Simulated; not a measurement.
# Mg2F6Rb2, B3LYP: a self-consistent calculation at fixed positions

Program: an electronic-structure code (development build), plane waves with its own PAW datasets. The cell is a known structure type with other elements put in, at an estimated volume. It was generated, and needn't be a real material.

## Input

Lengths are in Å, energies in eV and positions fractional. Keys for the starting density, mixing and convergence are left out.

```yaml
crystal:
  lattice:
    - [-3.099186, 3.099186, 4.128987]
    - [3.099186, -3.099186, 4.128987]
    - [3.099186, 3.099186, -4.128987]
  atoms:
    - { symbol: Mg, position: [0.5, 0.0, 0.5] }
    - { symbol: Mg, position: [0.0, 0.5, 0.5] }
    - { symbol: F, position: [0.75, 0.25, 0.5] }
    - { symbol: F, position: [0.25, 0.75, 0.5] }
    - { symbol: Rb, position: [0.25, 0.25, 0.0] }
    - { symbol: Rb, position: [0.75, 0.75, 0.0] }
    - { symbol: F, position: [0.73, 0.23, 0.96] }
    - { symbol: F, position: [0.23, 0.27, 0.5] }
    - { symbol: F, position: [0.27, 0.77, 0.04] }
    - { symbol: F, position: [0.77, 0.73, 0.5] }
kpoints:
  mp_grid: { grid: [2, 2, 3], shift: [0, 0, 0] }
magnetization:
  spin_polarized: false
scf:
  occupations: { method: fermi_dirac }
hamiltonian:
  pseudopotentials: { kind: paw }
  xc: b3lyp
basis:
  ecutwfc: 420
```

## Result

The hybrid ran on the mesh above. Its free energy and density were then corrected to a 4×4×4 mesh, by adding the change that a BLYP run showed between the two meshes.

- Free energy: -15294.8382 eV per cell, -1529.4838 eV per atom (its zero depends on the PAW datasets)
- Valence electrons: 80
- k-points at the start of the run: 6
- Spin: not polarised

Electrons near each atom are the smooth valence density's integral over a sphere (radii in Å: Mg 1.40, F 0.96, Rb 1.40). The spheres may overlap, only waves up to 11 Å⁻¹ are summed, and the values aren't ionic charges.

| Atom | Electrons |
|---|---|
| Mg 1 | 9.22 |
| Mg 2 | 9.22 |
| F 3 | 6.75 |
| F 4 | 6.75 |
| Rb 5 | 7.47 |
| Rb 6 | 7.47 |
| F 7 | 6.74 |
| F 8 | 6.74 |
| F 9 | 6.74 |
| F 10 | 6.74 |

Long-wave Fourier components of the smooth valence density, as its integral over the cell times exp(-iG·r), in electrons:

| h k l | d, Å | Re | Im |
|---|---|---|---|
| 0 0 1 | 4.383 | -17.2 | 0.00 |
| 1 -1 0 | 4.383 | -17.2 | 0.00 |
| 1 1 -1 | 4.129 | 16.9 | 0.00 |
| 1 -1 1 | 3.099 | 12.3 | 0.00 |
| 1 -1 -1 | 3.099 | 12.3 | 0.00 |
| 0 2 -1 | 3.005 | -11.7 | 0.00 |
| 1 1 0 | 3.005 | -11.7 | 0.00 |
| 1 1 -2 | 3.005 | -11.7 | 0.00 |
| 2 0 -1 | 3.005 | -11.7 | 0.00 |
| 0 1 1 | 2.628 | 5.16 | 0.00 |
| 0 1 -2 | 2.628 | -5.16 | 0.00 |
| 1 0 1 | 2.628 | -5.16 | 0.00 |
| 1 0 -2 | 2.628 | 5.16 | 0.00 |
| 1 -2 0 | 2.628 | -5.16 | 0.00 |

This state isn't known to be the ground state.
